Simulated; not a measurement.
# Pb4O2F2P2, PBE: a self-consistent calculation at fixed positions

Program: an electronic-structure code (development build), plane waves with its own PAW datasets. The cell is a known structure type with other elements put in, at an estimated volume. It was generated, and needn't be a real material.

## Input

Lengths are in Å, energies in eV and positions fractional. Keys for the starting density, mixing and convergence are left out.

```yaml
crystal:
  lattice:
    - [-5.609097, 0.0, 0.0]
    - [0.0, -5.609097, 0.0]
    - [0.0, 2.804548, 6.148341]
  atoms:
    - { symbol: Pb, position: [0.7771, 0.89635, 0.2927] }
    - { symbol: Pb, position: [0.2229, 0.39635, 0.2927] }
    - { symbol: Pb, position: [0.7771, 0.60365, 0.7073] }
    - { symbol: Pb, position: [0.2229, 0.10365, 0.7073] }
    - { symbol: O, position: [0.0, 0.25, 0.5] }
    - { symbol: O, position: [0.0, 0.75, 0.5] }
    - { symbol: F, position: [0.5, 0.25, 0.5] }
    - { symbol: F, position: [0.5, 0.75, 0.5] }
    - { symbol: P, position: [0.7742, 0.25, 0.0] }
    - { symbol: P, position: [0.2258, 0.75, 0.0] }
kpoints:
  mp_grid: { grid: [3, 4, 3], shift: [0.0, 0.5, 0.0] }
magnetization:
  spin_polarized: false
scf:
  occupations: { method: fermi_dirac }
  lower_state_search: "off"
hamiltonian:
  pseudopotentials: { kind: paw }
  xc: pbe
basis:
  ecutwfc: 420
```

## Result

- Free energy: -51884.9387 eV per cell, -5188.4939 eV per atom (its zero depends on the PAW datasets)
- Energy extrapolated to zero smearing: -51884.8084 eV per cell
- Valence electrons: 92
- k-points at the start of the run: 12
- Spin: not polarised

Electrons near each atom are the smooth valence density's integral over a sphere (radii in Å: Pb 1.40, O 0.95, F 0.96, P 1.39). The spheres may overlap, only waves up to 11 Å⁻¹ are summed, and the values aren't ionic charges.

| Atom | Electrons |
|---|---|
| Pb 1 | 11.92 |
| Pb 2 | 11.92 |
| Pb 3 | 11.92 |
| Pb 4 | 11.92 |
| O 5 | 5.67 |
| O 6 | 5.67 |
| F 7 | 6.70 |
| F 8 | 6.70 |
| P 9 | 4.02 |
| P 10 | 4.02 |

Long-wave Fourier components of the smooth valence density, as its integral over the cell times exp(-iG·r), in electrons:

| h k l | d, Å | Re | Im |
|---|---|---|---|
| 0 0 1 | 6.148 | -28.9 | 0.00 |
| 1 0 0 | 5.609 | 6.80 | 0.00 |
| 1 0 1 | 4.144 | 1.10 | 0.00 |
| 1 0 -1 | 4.144 | 1.10 | 0.00 |
| 1 1 0 | 3.775 | -16.6 | 0.00 |
| 1 1 -1 | 3.775 | -16.6 | 0.00 |
| 1 -1 0 | 3.775 | 16.6 | 0.00 |
| 1 -1 1 | 3.775 | 16.6 | 0.00 |
| 0 0 2 | 3.074 | -2.77 | 0.00 |
| 1 1 1 | 2.850 | 28.7 | 0.00 |
| 1 1 -2 | 2.850 | 28.7 | 0.00 |
| 1 -1 2 | 2.850 | -28.7 | 0.00 |
| 1 -1 -1 | 2.850 | -28.7 | 0.00 |
| 0 2 -1 | 2.804 | -11.5 | 0.00 |

This state isn't known to be the ground state.
